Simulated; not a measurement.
# Ca2Si4Pd4, r2SCAN: a self-consistent calculation at fixed positions

Program: an electronic-structure code (development build), plane waves with its own PAW datasets. The cell is a known structure type with other elements put in, then strained and with its atoms displaced. It was generated, and needn't be a real material.

## Input

Lengths are in Å, energies in eV and positions fractional. Keys for the starting density, mixing and convergence are left out.

```yaml
crystal:
  lattice:
    - [-0.115259, 5.169528, 3.273643]
    - [-0.134213, -4.957317, 2.937424]
    - [5.676322, -0.095227, -3.332376]
  atoms:
    - { symbol: Ca, position: [0.99571, 0.024739, 0.000359] }
    - { symbol: Ca, position: [0.734224, 0.248755, 0.494755] }
    - { symbol: Si, position: [0.314959, 0.675009, 0.978388] }
    - { symbol: Si, position: [0.659612, 0.3281, 0.985135] }
    - { symbol: Si, position: [0.414159, 0.554152, 0.485172] }
    - { symbol: Si, position: [0.087554, 0.930958, 0.509045] }
    - { symbol: Pd, position: [0.377576, 0.369288, 0.744114] }
    - { symbol: Pd, position: [0.628394, 0.627475, 0.257072] }
    - { symbol: Pd, position: [0.386712, 0.877056, 0.750108] }
    - { symbol: Pd, position: [0.122508, 0.608562, 0.236974] }
kpoints:
  mp_grid: { grid: [4, 4, 3], shift: [0.5, 0.5, 0.0] }
magnetization:
  spin_polarized: false
scf:
  occupations: { method: fermi_dirac }
  lower_state_search: "off"
hamiltonian:
  pseudopotentials: { kind: paw }
  xc: r2scan
basis:
  ecutwfc: 500
```

## Result

- Free energy: -34145.8766 eV per cell, -3414.5877 eV per atom (its zero depends on the PAW datasets)
- Energy extrapolated to zero smearing: -34145.8096 eV per cell
- Valence electrons: 108
- k-points at the start of the run: 24
- Spin: not polarised

Electrons near each atom are the smooth valence density's integral over a sphere (radii in Å: Ca 1.40, Si 1.40, Pd 1.40). The spheres may overlap, only waves up to 11 Å⁻¹ are summed, and the values aren't ionic charges.

| Atom | Electrons |
|---|---|
| Ca 1 | 8.44 |
| Ca 2 | 8.41 |
| Si 3 | 4.02 |
| Si 4 | 4.65 |
| Si 5 | 4.13 |
| Si 6 | 4.49 |
| Pd 7 | 18.23 |
| Pd 8 | 17.90 |
| Pd 9 | 18.16 |
| Pd 10 | 17.89 |

Long-wave Fourier components of the smooth valence density, as its integral over the cell times exp(-iG·r), in electrons:

| h k l | d, Å | Re | Im |
|---|---|---|---|
| 0 0 1 | 5.538 | 0.00 | 0.24 |
| 1 -1 0 | 5.055 | 0.13 | 1.68 |
| 1 0 -1 | 5.020 | -13.4 | 16.8 |
| 0 1 -1 | 4.782 | -15.2 | -17.4 |
| 1 0 0 | 4.760 | -17.2 | -14.8 |
| 0 1 0 | 4.529 | -16.1 | 12.6 |
| 1 -1 1 | 3.748 | 7.77 | 1.67 |
| 1 -1 -1 | 3.719 | 5.46 | 2.05 |
| 1 0 -2 | 3.155 | 24.7 | 22.8 |
| 0 1 -2 | 3.102 | 21.6 | -22.1 |
| 1 1 -1 | 3.093 | 0.02 | -0.84 |
| 1 0 1 | 2.964 | 22.6 | -22.4 |
| 2 -1 -1 | 2.963 | -10.9 | -6.55 |
| 2 -1 0 | 2.913 | -6.68 | 10.6 |

This state isn't known to be the ground state.
